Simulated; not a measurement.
# Ag2Br2Cl2, r2SCAN: a self-consistent calculation at fixed positions

Program: an electronic-structure code (development build), plane waves with its own PAW datasets. The cell is a known structure type with other elements put in, at an estimated volume. It was generated, and needn't be a real material.

## Input

Lengths are in Å, energies in eV and positions fractional. Keys for the starting density, mixing and convergence are left out.

```yaml
crystal:
  lattice:
    - [4.128108, 0.0, 0.0]
    - [0.0, 4.128108, 0.0]
    - [0.0, 0.0, 7.924475]
  atoms:
    - { symbol: Ag, position: [0.0, 0.5, 0.1789] }
    - { symbol: Ag, position: [0.5, 0.0, 0.8211] }
    - { symbol: Br, position: [0.0, 0.5, 0.6183] }
    - { symbol: Br, position: [0.5, 0.0, 0.3817] }
    - { symbol: Cl, position: [0.0, 0.0, 0.0] }
    - { symbol: Cl, position: [0.5, 0.5, 0.0] }
kpoints:
  mp_grid: { grid: [4, 4, 3], shift: [0.5, 0.5, 0.0] }
magnetization:
  spin_polarized: false
scf:
  occupations: { method: methfessel_paxton, width: 0.017 }
  lower_state_search: "off"
hamiltonian:
  pseudopotentials: { kind: paw }
  xc: r2scan
basis:
  ecutwfc: 500
```

## Result

- Free energy: -22960.2066 eV per cell, -3826.7011 eV per atom (its zero depends on the PAW datasets)
- Energy extrapolated to zero smearing: -22960.2062 eV per cell
- Valence electrons: 66
- k-points at the start of the run: 6
- Spin: not polarised

Electrons near each atom are the smooth valence density's integral over a sphere (radii in Å: Ag 1.40, Br 1.40, Cl 1.28). The spheres may overlap, only waves up to 11 Å⁻¹ are summed, and the values aren't ionic charges.

| Atom | Electrons |
|---|---|
| Ag 1 | 17.95 |
| Ag 2 | 17.95 |
| Br 3 | 5.90 |
| Br 4 | 5.90 |
| Cl 5 | 6.32 |
| Cl 6 | 6.32 |

Long-wave Fourier components of the smooth valence density, as its integral over the cell times exp(-iG·r), in electrons:

| h k l | d, Å | Re | Im |
|---|---|---|---|
| 0 0 1 | 7.925 | 18.8 | 0.00 |
| 0 0 2 | 3.962 | -8.39 | 0.00 |
| 0 1 1 | 3.661 | 0.00 | 20.4 |
| 0 1 -1 | 3.661 | 0.00 | -20.4 |
| 1 0 1 | 3.661 | 0.00 | -20.4 |
| 1 0 -1 | 3.661 | 0.00 | 20.4 |
| 1 1 0 | 2.919 | -23.4 | 0.00 |
| 1 -1 0 | 2.919 | -23.4 | 0.00 |
| 0 1 2 | 2.859 | 0.00 | 24.2 |
| 0 1 -2 | 2.859 | 0.00 | -24.2 |
| 1 0 2 | 2.859 | 0.00 | -24.2 |
| 1 0 -2 | 2.859 | 0.00 | 24.2 |
| 1 1 1 | 2.739 | -0.75 | 0.00 |
| 1 1 -1 | 2.739 | -0.75 | 0.00 |

This state isn't known to be the ground state.
